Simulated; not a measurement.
# F8Na2Bi2, PBE: a self-consistent calculation at fixed positions

Program: an electronic-structure code (development build), plane waves with its own PAW datasets. The cell is a known structure type with other elements put in, at an estimated volume. It was generated, and needn't be a real material.

## Input

Lengths are in Å, energies in eV and positions fractional. Keys for the starting density, mixing and convergence are left out.

```yaml
crystal:
  lattice:
    - [0.0, 5.984993, 0.0]
    - [5.984993, 0.0, 0.0]
    - [2.992497, 2.992497, -5.565832]
  atoms:
    - { symbol: F, position: [0.812, 0.312, 0.73] }
    - { symbol: F, position: [0.312, 0.458, 0.73] }
    - { symbol: F, position: [0.458, 0.958, 0.73] }
    - { symbol: F, position: [0.958, 0.812, 0.73] }
    - { symbol: F, position: [0.688, 0.542, 0.27] }
    - { symbol: F, position: [0.188, 0.688, 0.27] }
    - { symbol: F, position: [0.042, 0.188, 0.27] }
    - { symbol: F, position: [0.542, 0.042, 0.27] }
    - { symbol: Na, position: [0.25, 0.25, 0.5] }
    - { symbol: Na, position: [0.75, 0.75, 0.5] }
    - { symbol: Bi, position: [0.5, 0.0, 0.0] }
    - { symbol: Bi, position: [0.0, 0.5, 0.0] }
kpoints:
  mp_grid: { grid: [4, 4, 3], shift: [0.5, 0.5, 0.5] }
magnetization:
  spin_polarized: false
scf:
  occupations: { method: fermi_dirac, width: 0.0177 }
  lower_state_search: "off"
hamiltonian:
  pseudopotentials: { kind: paw }
  xc: pbe
basis:
  ecutwfc: 420
```

## Result

- Free energy: -34238.4105 eV per cell, -2853.2009 eV per atom (its zero depends on the PAW datasets)
- Energy extrapolated to zero smearing: -34238.4105 eV per cell
- Valence electrons: 104
- k-points at the start of the run: 16
- Spin: not polarised

Electrons near each atom are the smooth valence density's integral over a sphere (radii in Å: F 0.96, Na 1.40, Bi 1.40). The spheres may overlap, only waves up to 11 Å⁻¹ are summed, and the values aren't ionic charges.

| Atom | Electrons |
|---|---|
| F 1 | 6.70 |
| F 2 | 6.70 |
| F 3 | 6.70 |
| F 4 | 6.70 |
| F 5 | 6.70 |
| F 6 | 6.70 |
| F 7 | 6.70 |
| F 8 | 6.70 |
| Na 9 | 8.19 |
| Na 10 | 8.19 |
| Bi 11 | 12.73 |
| Bi 12 | 12.73 |

Long-wave Fourier components of the smooth valence density, as its integral over the cell times exp(-iG·r), in electrons:

| h k l | d, Å | Re | Im |
|---|---|---|---|
| 0 0 1 | 5.566 | 0.77 | 0.00 |
| 1 1 1 | 4.232 | -15.6 | 0.00 |
| 1 -1 0 | 4.232 | -15.6 | 0.00 |
| 1 1 0 | 3.369 | -30.2 | 0.00 |
| 1 1 2 | 3.369 | -30.2 | 0.00 |
| 1 -1 1 | 3.369 | -30.2 | 0.00 |
| 1 -1 -1 | 3.369 | -30.2 | 0.00 |
| 0 2 1 | 2.993 | 2.13 | 0.00 |
| 2 0 1 | 2.993 | 2.13 | 0.00 |
| 0 0 2 | 2.783 | -13.7 | 0.00 |
| 0 2 0 | 2.636 | 4.03 | 0.00 |
| 2 0 0 | 2.636 | 4.03 | 0.00 |
| 0 2 2 | 2.636 | 4.03 | 0.00 |
| 2 0 2 | 2.636 | 4.03 | 0.00 |

This state isn't known to be the ground state.
